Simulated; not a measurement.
# Te4B2Br2, r2SCAN: a self-consistent calculation at fixed positions

Program: an electronic-structure code (development build), plane waves with its own PAW datasets. The cell is a known structure type with other elements put in, at an estimated volume. It was generated, and needn't be a real material.

## Input

Lengths are in Å, energies in eV and positions fractional. Keys for the starting density, mixing and convergence are left out.

```yaml
crystal:
  lattice:
    - [3.885975, 0.0, 0.0]
    - [1.942987, -5.735679, 0.0]
    - [0.0, 0.0, -8.480511]
  atoms:
    - { symbol: Te, position: [0.61077, 0.77846, 0.94839] }
    - { symbol: Te, position: [0.38923, 0.22154, 0.44839] }
    - { symbol: Te, position: [0.38923, 0.22154, 0.05161] }
    - { symbol: Te, position: [0.61077, 0.77846, 0.55161] }
    - { symbol: B, position: [0.08659, 0.82682, 0.75] }
    - { symbol: B, position: [0.91341, 0.17318, 0.25] }
    - { symbol: Br, position: [0.8391, 0.3218, 0.75] }
    - { symbol: Br, position: [0.1609, 0.6782, 0.25] }
kpoints:
  mp_grid: { grid: [5, 3, 2], shift: [0.5, 0.5, 0.5] }
magnetization:
  spin_polarized: false
scf:
  occupations: { method: gaussian, width: 0.0395 }
  lower_state_search: "off"
hamiltonian:
  pseudopotentials: { kind: paw }
  xc: r2scan
basis:
  ecutwfc: 500
```

## Result

- Free energy: -33872.1641 eV per cell, -4234.0205 eV per atom (its zero depends on the PAW datasets)
- Energy extrapolated to zero smearing: -33872.1608 eV per cell
- Valence electrons: 84
- k-points at the start of the run: 8
- Spin: not polarised

Electrons near each atom are the smooth valence density's integral over a sphere (radii in Å: Te 1.40, B 1.15, Br 1.40). The spheres may overlap, only waves up to 11 Å⁻¹ are summed, and the values aren't ionic charges.

| Atom | Electrons |
|---|---|
| Te 1 | 14.05 |
| Te 2 | 14.05 |
| Te 3 | 14.05 |
| Te 4 | 14.05 |
| B 5 | 2.20 |
| B 6 | 2.20 |
| Br 7 | 6.06 |
| Br 8 | 6.06 |

Long-wave Fourier components of the smooth valence density, as its integral over the cell times exp(-iG·r), in electrons:

| h k l | d, Å | Re | Im |
|---|---|---|---|
| 0 1 0 | 5.736 | 6.94 | 0.00 |
| 0 1 1 | 4.751 | -10.4 | 0.00 |
| 0 1 -1 | 4.751 | 10.4 | 0.00 |
| 0 0 2 | 4.240 | 24.9 | 0.00 |
| 1 0 0 | 3.680 | -26.5 | 0.00 |
| 1 1 0 | 3.680 | -26.5 | 0.00 |
| 0 1 2 | 3.410 | 7.49 | 0.00 |
| 0 1 -2 | 3.410 | 7.49 | 0.00 |
| 1 0 1 | 3.376 | -12.7 | 0.00 |
| 1 0 -1 | 3.376 | 12.7 | 0.00 |
| 1 1 1 | 3.376 | 12.7 | 0.00 |
| 1 1 -1 | 3.376 | -12.7 | 0.00 |
| 0 2 0 | 2.868 | -38.4 | 0.00 |
| 1 0 2 | 2.780 | -25.7 | 0.00 |

This state isn't known to be the ground state.
